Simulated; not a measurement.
# Cr4O6, a composed functional: a self-consistent calculation at fixed positions

Program: an electronic-structure code (development build), plane waves with its own PAW datasets. The cell is strained, with displaced atoms. It was generated, and needn't be a real material.

## Input

Lengths are in Å, energies in eV and positions fractional. Keys for the starting density, mixing and convergence are left out.

```yaml
crystal:
  lattice:
    - [5.62163358, 0.0456797, 0.08714802]
    - [3.26185101, 4.5655315, 0.0221675]
    - [3.30454788, 1.65490633, 4.1781631]
  atoms:
    - { symbol: Cr, position: [0.10052786, 0.11502186, 0.08369717], spin: 3.0 }
    - { symbol: Cr, position: [0.40618141, 0.39742903, 0.39852594], spin: 3.0 }
    - { symbol: Cr, position: [0.8807036, 0.90282321, 0.88791335], spin: 3.0 }
    - { symbol: Cr, position: [0.59407332, 0.60206385, 0.60251006], spin: 3.0 }
    - { symbol: O, position: [0.69485113, 0.80669562, 0.23469041] }
    - { symbol: O, position: [0.24641582, 0.68537129, 0.79899514] }
    - { symbol: O, position: [0.81218778, 0.23271264, 0.68763481] }
    - { symbol: O, position: [0.30809732, 0.19661623, 0.76231583] }
    - { symbol: O, position: [0.75970533, 0.30140969, 0.1666274] }
    - { symbol: O, position: [0.16872928, 0.75998476, 0.31797231] }
kpoints:
  mp_grid: { grid: [4, 4, 4], shift: [0.5, 0.0, 0.0] }
magnetization:
  spin_polarized: true
scf:
  occupations: { method: fermi_dirac, width: 0.0103 }
hamiltonian:
  pseudopotentials: { kind: paw }
  xc: { exchange: r2scan, correlation: pbesol }
basis:
  ecutwfc: 500
```

## Result

- Free energy: -16946.9432 eV per cell, -1694.6943 eV per atom (its zero depends on the PAW datasets)
- Energy extrapolated to zero smearing: -16946.9426 eV per cell
- Valence electrons: 92
- k-points at the start of the run: 32
- Spin: collinear
- Total spin moment of the cell: about 0.5 μB

Electrons near each atom are the smooth valence density's integral over a sphere (radii in Å: Cr 1.40, O 0.95). The spheres may overlap, only waves up to 11 Å⁻¹ are summed, and the values aren't ionic charges. The spin moments are the program's own, from other spheres that don't overlap.

| Atom | Electrons | Spin moment, μB |
|---|---|---|
| Cr 1 | 18.76 | -0.79 |
| Cr 2 | 17.23 | 1.24 |
| Cr 3 | 18.39 | 1.03 |
| Cr 4 | 17.46 | -1.09 |
| O 5 | 6.44 | 0.00 |
| O 6 | 6.36 | 0.00 |
| O 7 | 6.41 | -0.01 |
| O 8 | 6.68 | 0.00 |
| O 9 | 6.47 | 0.00 |
| O 10 | 6.15 | -0.01 |

Long-wave Fourier components of the smooth valence density, as its integral over the cell times exp(-iG·r), in electrons:

| h k l | d, Å | Re | Im |
|---|---|---|---|
| 1 1 1 | 4.786 | -3.53 | -0.84 |
| 0 1 0 | 4.233 | 0.34 | -1.12 |
| 1 0 0 | 4.173 | 0.00 | 1.29 |
| 0 0 1 | 4.136 | 1.16 | 2.13 |
| 1 0 1 | 3.786 | 21.0 | 1.22 |
| 1 1 0 | 3.712 | 20.1 | 1.21 |
| 0 1 1 | 3.701 | 20.6 | -1.26 |
| 2 1 1 | 2.782 | -36.4 | -2.24 |
| 1 2 1 | 2.782 | -37.6 | -1.00 |
| 1 1 2 | 2.756 | -35.8 | -4.81 |
| 1 -1 0 | 2.549 | 25.2 | 2.10 |
| 0 1 -1 | 2.536 | 24.2 | -2.88 |
| 1 0 -1 | 2.485 | 23.5 | 0.96 |
| 2 1 2 | 2.418 | -0.53 | -3.19 |

This state isn't known to be the ground state.
